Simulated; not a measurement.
# Al4Au4, a composed functional: a self-consistent calculation at fixed positions

Program: an electronic-structure code (development build), plane waves with its own PAW datasets. The cell is strained, with displaced atoms. It was generated, and needn't be a real material.

## Input

Lengths are in Å, energies in eV and positions fractional. Keys for the starting density, mixing and convergence are left out.

```yaml
crystal:
  lattice:
    - [6.529839, -0.007162, -0.009272]
    - [-0.003725, 3.385609, -0.002865]
    - [-0.362671, -0.005049, 6.387098]
  atoms:
    - { symbol: Al, position: [0.308289, 0.22948, 0.932756] }
    - { symbol: Al, position: [0.723152, 0.713083, 0.065779] }
    - { symbol: Au, position: [0.500886, 0.241358, 0.32269] }
    - { symbol: Au, position: [0.539659, 0.732775, 0.702619] }
    - { symbol: Au, position: [0.016336, 0.243947, 0.14427] }
    - { symbol: Au, position: [0.991129, 0.754472, 0.819183] }
    - { symbol: Al, position: [0.834091, 0.214589, 0.529948] }
    - { symbol: Al, position: [0.151741, 0.78443, 0.40826] }
kpoints:
  mp_grid: { grid: [3, 5, 3], shift: [0.0, 0.0, 0.5] }
magnetization:
  spin_polarized: false
scf:
  occupations: { method: gaussian, width: 0.0191 }
  lower_state_search: "off"
hamiltonian:
  pseudopotentials: { kind: paw }
  xc: { exchange: { pbe: 0.27, rpw86: 0.73 }, correlation: lda }
basis:
  ecutwfc: 420
```

## Result

- Free energy: -55436.0979 eV per cell, -6929.5122 eV per atom (its zero depends on the PAW datasets)
- Energy extrapolated to zero smearing: -55436.0973 eV per cell
- Valence electrons: 88
- k-points at the start of the run: 23
- Spin: not polarised

Electrons near each atom are the smooth valence density's integral over a sphere (radii in Å: Al 1.40, Au 1.40). The spheres may overlap, only waves up to 11 Å⁻¹ are summed, and the values aren't ionic charges.

| Atom | Electrons |
|---|---|
| Al 1 | 2.19 |
| Al 2 | 2.33 |
| Au 3 | 17.96 |
| Au 4 | 17.95 |
| Au 5 | 18.30 |
| Au 6 | 18.15 |
| Al 7 | 2.23 |
| Al 8 | 2.18 |

Long-wave Fourier components of the smooth valence density, as its integral over the cell times exp(-iG·r), in electrons:

| h k l | d, Å | Re | Im |
|---|---|---|---|
| 1 0 0 | 6.519 | 1.51 | 3.71 |
| 0 0 1 | 6.387 | 5.12 | 2.31 |
| 1 0 -1 | 4.701 | 30.2 | -2.91 |
| 1 0 1 | 4.435 | 19.1 | -0.89 |
| 0 1 0 | 3.386 | 0.45 | -0.05 |
| 2 0 0 | 3.259 | 46.7 | -7.17 |
| 0 0 2 | 3.193 | -27.1 | 0.70 |
| 1 -1 0 | 3.007 | 6.30 | -1.12 |
| 1 1 0 | 3.002 | -3.25 | 0.08 |
| 0 1 -1 | 2.993 | 41.0 | 1.35 |
| 0 1 1 | 2.989 | -40.5 | -2.24 |
| 2 0 -1 | 2.974 | 1.73 | -0.01 |
| 1 0 -2 | 2.936 | 5.32 | 2.85 |
| 2 0 1 | 2.837 | 4.86 | 1.70 |

This state isn't known to be the ground state.
